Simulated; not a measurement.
# TeOs2Sm3S6, a composed functional: a self-consistent calculation at fixed positions

Program: an electronic-structure code (development build), plane waves with its own PAW datasets. The cell is a known structure type with other elements put in, at an estimated volume. It was generated, and needn't be a real material.

## Input

Lengths are in Å, energies in eV and positions fractional. Keys for the starting density, mixing and convergence are left out.

```yaml
crystal:
  lattice:
    - [2.917455, 5.053179, 0.0]
    - [-2.917455, 5.053179, 0.0]
    - [0.0, 0.0, 8.460075]
  atoms:
    - { symbol: Te, position: [0.0, 0.0, 0.0] }
    - { symbol: Os, position: [0.3333, 0.3334, 0.0] }
    - { symbol: Os, position: [0.6667, 0.6666, 0.0] }
    - { symbol: Sm, position: [0.3409, 0.6591, 0.5] }
    - { symbol: Sm, position: [0.6591, 0.0, 0.5] }
    - { symbol: Sm, position: [0.0, 0.3409, 0.5] }
    - { symbol: S, position: [0.6667, 0.6666, 0.3153] }
    - { symbol: S, position: [0.6666, 0.6667, 0.6847] }
    - { symbol: S, position: [0.3333, 0.3334, 0.3153] }
    - { symbol: S, position: [0.3333, 0.3333, 0.6847] }
    - { symbol: S, position: [0.0, 0.0, 0.3254] }
    - { symbol: S, position: [0.0, 0.0, 0.6746] }
kpoints:
  mp_grid: { grid: [4, 4, 2], shift: [0.0, 0.0, 0.5] }
magnetization:
  spin_polarized: false
scf:
  occupations: { method: fermi_dirac, width: 0.0319 }
  lower_state_search: "off"
hamiltonian:
  pseudopotentials: { kind: paw }
  xc: { exchange: { rpbe: 0.89, slater: 0.11 }, correlation: vwn5 }
basis:
  ecutwfc: 420
```

## Result

- Free energy: -60291.2499 eV per cell, -5024.2708 eV per atom (its zero depends on the PAW datasets)
- Energy extrapolated to zero smearing: -60291.2035 eV per cell
- Valence electrons: 132
- k-points at the start of the run: 10
- Spin: not polarised

Electrons near each atom are the smooth valence density's integral over a sphere (radii in Å: Te 1.40, Os 1.40, Sm 1.40, S 1.32). The spheres may overlap, only waves up to 11 Å⁻¹ are summed, and the values aren't ionic charges.

| Atom | Electrons |
|---|---|
| Te 1 | 13.84 |
| Os 2 | 14.23 |
| Os 3 | 14.23 |
| Sm 4 | 14.40 |
| Sm 5 | 14.40 |
| Sm 6 | 14.40 |
| S 7 | 5.64 |
| S 8 | 5.64 |
| S 9 | 5.64 |
| S 10 | 5.64 |
| S 11 | 5.65 |
| S 12 | 5.65 |

Long-wave Fourier components of the smooth valence density, as its integral over the cell times exp(-iG·r), in electrons:

| h k l | d, Å | Re | Im |
|---|---|---|---|
| 0 0 1 | 8.460 | -12.9 | 0.00 |
| 0 1 0 | 5.053 | -1.13 | 0.00 |
| 1 0 0 | 5.053 | -1.11 | 0.00 |
| 1 1 0 | 5.053 | -1.11 | 0.00 |
| 0 1 1 | 4.338 | 0.41 | 0.00 |
| 0 1 -1 | 4.338 | 0.41 | 0.00 |
| 1 1 1 | 4.338 | 0.42 | 0.00 |
| 1 1 -1 | 4.338 | 0.42 | 0.00 |
| 1 0 1 | 4.338 | 0.42 | 0.00 |
| 1 0 -1 | 4.338 | 0.42 | 0.00 |
| 0 0 2 | 4.230 | 53.9 | 0.00 |
| 1 1 2 | 3.244 | 0.03 | 0.00 |
| 1 1 -2 | 3.244 | 0.03 | 0.00 |
| 1 0 2 | 3.244 | 0.03 | 0.00 |

This state isn't known to be the ground state.
